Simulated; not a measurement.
# TlBiS2, a composed functional: a self-consistent calculation at fixed positions

Program: an electronic-structure code (development build), plane waves with its own PAW datasets. The cell is a known structure type with other elements put in, at an estimated volume, with no exact symmetry. It was generated, and needn't be a real material.

## Input

Lengths are in Å, energies in eV and positions fractional. Keys for the starting density, mixing and convergence are left out.

```yaml
crystal:
  lattice:
    - [2.05590055, 3.48274768, -0.00880804]
    - [-2.27434243, 3.60886564, -0.00304337]
    - [0.06257386, -2.37602635, 7.0364833]
  atoms:
    - { symbol: Tl, position: [0.489328, 0.503635, 0.498023] }
    - { symbol: Bi, position: [0.007445, 0.00808, 0.996915] }
    - { symbol: S, position: [0.274209, 0.251211, 0.772938] }
    - { symbol: S, position: [0.72882, 0.73811, 0.212072] }
kpoints:
  mp_grid: { grid: [5, 5, 3], shift: [0.0, 0.5, 0.5] }
magnetization:
  spin_polarized: false
scf:
  occupations: { method: fermi_dirac, width: 0.0608 }
  lower_state_search: "off"
hamiltonian:
  pseudopotentials: { kind: paw }
  xc: { exchange: r2scan, correlation: pbe }
basis:
  ecutwfc: 500
```

## Result

- Free energy: -25679.6167 eV per cell, -6419.9042 eV per atom (its zero depends on the PAW datasets)
- Energy extrapolated to zero smearing: -25679.6166 eV per cell
- Valence electrons: 40
- k-points at the start of the run: 38
- Spin: not polarised

Electrons near each atom are the smooth valence density's integral over a sphere (radii in Å: Tl 1.40, Bi 1.40, S 1.32). The spheres may overlap, only waves up to 11 Å⁻¹ are summed, and the values aren't ionic charges.

| Atom | Electrons |
|---|---|
| Tl 1 | 11.17 |
| Bi 2 | 12.53 |
| S 3 | 5.27 |
| S 4 | 5.27 |

Long-wave Fourier components of the smooth valence density, as its integral over the cell times exp(-iG·r), in electrons:

| h k l | d, Å | Re | Im |
|---|---|---|---|
| 0 0 1 | 7.032 | 3.58 | 0.21 |
| 0 1 0 | 3.734 | 0.74 | -0.29 |
| 0 1 -1 | 3.569 | 10.5 | -0.83 |
| 1 0 0 | 3.543 | 0.03 | -0.95 |
| 0 0 2 | 3.516 | 10.9 | -0.02 |
| 1 1 -1 | 3.494 | 0.87 | -1.28 |
| 1 0 -1 | 3.408 | 10.2 | 0.21 |
| 1 1 0 | 3.353 | 10.2 | -0.65 |
| 0 1 1 | 3.080 | 20.6 | 0.13 |
| 1 0 1 | 2.965 | 19.5 | 0.53 |
| 1 1 -2 | 2.945 | 19.4 | -1.26 |
| 0 1 -2 | 2.820 | -0.78 | -0.25 |
| 1 0 -2 | 2.743 | -0.27 | -0.75 |
| 1 1 1 | 2.708 | -0.78 | -1.02 |

This state isn't known to be the ground state.
